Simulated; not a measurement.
# Mn2ZnGeS4, PBE: a self-consistent calculation at fixed positions

Program: an electronic-structure code (development build), plane waves with its own PAW datasets. The cell is a known structure type with other elements put in, at an estimated volume. It was generated, and needn't be a real material.

## Input

Lengths are in Å, energies in eV and positions fractional. Keys for the starting density, mixing and convergence are left out.

```yaml
crystal:
  lattice:
    - [0.0, 5.339573, 0.0]
    - [5.339573, 0.0, 0.0]
    - [2.669786, 2.669786, -5.330336]
  atoms:
    - { symbol: Mn, position: [0.0, 0.0, 0.0] }
    - { symbol: Mn, position: [0.75, 0.25, 0.5] }
    - { symbol: Zn, position: [0.25, 0.75, 0.5] }
    - { symbol: Ge, position: [0.5, 0.5, 0.0] }
    - { symbol: S, position: [0.37161, 0.88441, 0.74358] }
    - { symbol: S, position: [0.11559, 0.11519, 0.25642] }
    - { symbol: S, position: [0.88481, 0.37201, 0.74358] }
    - { symbol: S, position: [0.62799, 0.62839, 0.25642] }
kpoints:
  mp_grid: { grid: [4, 4, 4], shift: [0.0, 0.0, 0.0] }
magnetization:
  spin_polarized: false
scf:
  occupations: { method: fermi_dirac }
  lower_state_search: "off"
hamiltonian:
  pseudopotentials: { kind: paw }
  xc: pbe
basis:
  ecutwfc: 420
```

## Result

- Free energy: -19020.9534 eV per cell, -2377.6192 eV per atom (its zero depends on the PAW datasets)
- Energy extrapolated to zero smearing: -19020.8281 eV per cell
- Valence electrons: 80
- k-points at the start of the run: 14
- Spin: not polarised

Electrons near each atom are the smooth valence density's integral over a sphere (radii in Å: Mn 1.40, Zn 1.40, Ge 1.40, S 1.32). The spheres may overlap, only waves up to 11 Å⁻¹ are summed, and the values aren't ionic charges.

| Atom | Electrons |
|---|---|
| Mn 1 | 14.68 |
| Mn 2 | 14.68 |
| Zn 3 | 11.64 |
| Ge 4 | 13.01 |
| S 5 | 5.50 |
| S 6 | 5.50 |
| S 7 | 5.50 |
| S 8 | 5.50 |

Long-wave Fourier components of the smooth valence density, as its integral over the cell times exp(-iG·r), in electrons:

| h k l | d, Å | Re | Im |
|---|---|---|---|
| 0 0 1 | 5.330 | 0.85 | 0.00 |
| 0 1 1 | 4.774 | 1.58 | 2.61 |
| 1 0 1 | 4.774 | 1.58 | -2.61 |
| 0 1 0 | 4.774 | 1.58 | -2.61 |
| 1 0 0 | 4.774 | 1.58 | 2.61 |
| 1 1 1 | 3.776 | 1.39 | 0.00 |
| 1 -1 0 | 3.776 | 1.39 | 0.00 |
| 1 1 0 | 3.081 | 39.4 | -10.9 |
| 1 1 2 | 3.081 | 39.4 | 10.9 |
| 1 -1 1 | 3.081 | 39.4 | -10.9 |
| 1 -1 -1 | 3.081 | 39.4 | 10.9 |
| 0 1 2 | 2.958 | 0.50 | -2.00 |
| 1 0 2 | 2.958 | 0.50 | 2.00 |
| 0 1 -1 | 2.958 | 0.50 | 2.00 |

This state isn't known to be the ground state.
